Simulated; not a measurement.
# CrBAl2Rh2, r2SCAN with spin-orbit coupling: a self-consistent calculation at fixed positions

Program: an electronic-structure code (development build), plane waves with its own PAW datasets. The cell is a known structure type with other elements put in, at an estimated volume. It was generated, and needn't be a real material.

## Input

Lengths are in Å, energies in eV and positions fractional. Keys for the starting density, mixing and convergence are left out.

```yaml
crystal:
  lattice:
    - [3.876853, 0.0, 0.0]
    - [0.0, 3.876853, 0.0]
    - [0.0, 0.0, 5.21269]
  atoms:
    - { symbol: Cr, position: [0.0, 0.0, 0.5] }
    - { symbol: B, position: [0.0, 0.0, 0.0] }
    - { symbol: Al, position: [0.5, 0.5, 0.2537] }
    - { symbol: Al, position: [0.5, 0.5, 0.7463] }
    - { symbol: Rh, position: [0.0, 0.5, 0.0] }
    - { symbol: Rh, position: [0.5, 0.0, 0.0] }
kpoints:
  mp_grid: { grid: [5, 5, 4], shift: [0.5, 0.5, 0.0] }
magnetization:
  noncollinear: true
  spin_orbit: true
scf:
  occupations: { method: fermi_dirac, width: 0.0104 }
hamiltonian:
  pseudopotentials: { kind: paw_fr }
  xc: r2scan
basis:
  ecutwfc: 500
```

## Result

- Free energy: -17433.6186 eV per cell, -2905.6031 eV per atom (its zero depends on the PAW datasets)
- Energy extrapolated to zero smearing: -17433.6173 eV per cell
- Valence electrons: 57
- k-points at the start of the run: 18
- Spin: spinor wavefunctions, with every site's spin moment under 0.01 μB

Electrons near each atom are the smooth valence density's integral over a sphere (radii in Å: Cr 1.40, B 1.15, Al 1.40, Rh 1.40). The spheres may overlap, only waves up to 11 Å⁻¹ are summed, and the values aren't ionic charges.

| Atom | Electrons |
|---|---|
| Cr 1 | 12.87 |
| B 2 | 3.72 |
| Al 3 | 2.84 |
| Al 4 | 2.84 |
| Rh 5 | 17.28 |
| Rh 6 | 17.28 |

Long-wave Fourier components of the smooth valence density, as its integral over the cell times exp(-iG·r), in electrons:

| h k l | d, Å | Re | Im |
|---|---|---|---|
| 0 0 1 | 5.213 | 19.0 | 0.00 |
| 0 1 0 | 3.877 | 10.4 | 0.00 |
| 1 0 0 | 3.877 | 10.4 | 0.00 |
| 0 1 1 | 3.111 | -8.12 | 0.00 |
| 0 1 -1 | 3.111 | -8.12 | 0.00 |
| 1 0 1 | 3.111 | -8.12 | 0.00 |
| 1 0 -1 | 3.111 | -8.12 | 0.00 |
| 1 1 0 | 2.741 | -9.36 | 0.00 |
| 1 -1 0 | 2.741 | -9.36 | 0.00 |
| 0 0 2 | 2.606 | 27.9 | 0.00 |
| 1 1 1 | 2.426 | -24.3 | 0.00 |
| 1 1 -1 | 2.426 | -24.3 | 0.00 |
| 1 -1 1 | 2.426 | -24.3 | 0.00 |
| 1 -1 -1 | 2.426 | -24.3 | 0.00 |

A later search on this cell and these settings reached a lower state, so the state above isn't the ground state.
